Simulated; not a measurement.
# GeBaP2O8, r2SCAN: a self-consistent calculation at fixed positions

Program: an electronic-structure code (development build), plane waves with its own PAW datasets. The cell is a slab in vacuum. It was generated, and needn't be a real material.

## Input

Lengths are in Å, energies in eV and positions fractional. Keys for the starting density, mixing and convergence are left out.

```yaml
crystal:
  lattice:
    - [4.607241, 0.0, 0.0]
    - [-1.83078, 9.01594, 0.0]
    - [0.0, 0.0, 14.327634]
  atoms:
    - { symbol: Ge, position: [0.472163, 0.79521, 0.251596] }
    - { symbol: Ba, position: [0.231709, 0.393438, 0.121591] }
    - { symbol: P, position: [0.926828, 0.721728, 0.102536] }
    - { symbol: P, position: [0.529986, 0.07675, 0.136929] }
    - { symbol: O, position: [0.799234, 0.79797, 0.180658] }
    - { symbol: O, position: [0.652565, 0.992402, 0.05911] }
    - { symbol: O, position: [0.763881, 0.561684, 0.066015] }
    - { symbol: O, position: [0.681467, 0.231263, 0.174706] }
    - { symbol: O, position: [0.242704, 0.705668, 0.144766] }
    - { symbol: O, position: [0.486934, 0.98139, 0.227075] }
    - { symbol: O, position: [0.219358, 0.097307, 0.094463] }
    - { symbol: O, position: [0.969968, 0.814474, 0.010509] }
kpoints:
  mp_grid: { grid: [4, 2, 1], shift: [0.0, 0.5, 0.0] }
magnetization:
  spin_polarized: false
scf:
  occupations: { method: fermi_dirac, width: 0.0674 }
  lower_state_search: "off"
hamiltonian:
  pseudopotentials: { kind: paw }
  xc: r2scan
basis:
  ecutwfc: 500
```

## Result

- Free energy: -16335.3618 eV per cell, -1361.2801 eV per atom (its zero depends on the PAW datasets)
- Energy extrapolated to zero smearing: -16335.2801 eV per cell
- Valence electrons: 82
- k-points at the start of the run: 4
- Spin: not polarised

Electrons near each atom are the smooth valence density's integral over a sphere (radii in Å: Ge 1.40, Ba 1.40, P 1.39, O 0.95). The spheres may overlap, only waves up to 11 Å⁻¹ are summed, and the values aren't ionic charges.

| Atom | Electrons |
|---|---|
| Ge 1 | 13.82 |
| Ba 2 | 7.28 |
| P 3 | 9.16 |
| P 4 | 9.35 |
| O 5 | 6.02 |
| O 6 | 5.72 |
| O 7 | 5.78 |
| O 8 | 5.86 |
| O 9 | 5.87 |
| O 10 | 6.02 |
| O 11 | 5.70 |
| O 12 | 5.66 |

Long-wave Fourier components of the smooth valence density, as its integral over the cell times exp(-iG·r), in electrons:

| h k l | d, Å | Re | Im |
|---|---|---|---|
| 0 0 1 | 14.328 | 45.1 | -55.9 |
| 0 1 0 | 9.016 | 14.5 | 20.3 |
| 0 1 1 | 7.631 | 19.1 | -4.54 |
| 0 1 -1 | 7.631 | -9.31 | 17.3 |
| 0 0 2 | 7.164 | -9.80 | -45.8 |
| 0 1 2 | 5.609 | -4.75 | -10.3 |
| 0 1 -2 | 5.609 | -7.50 | -3.92 |
| 0 0 3 | 4.776 | -16.8 | -8.83 |
| 1 0 0 | 4.515 | -12.9 | 3.83 |
| 0 2 0 | 4.508 | -11.0 | 3.90 |
| 1 -1 0 | 4.403 | -8.75 | 2.44 |
| 1 0 1 | 4.306 | 3.91 | 20.7 |
| 1 0 -1 | 4.306 | 2.96 | -12.8 |
| 0 2 1 | 4.300 | 4.27 | 9.33 |

This state isn't known to be the ground state.
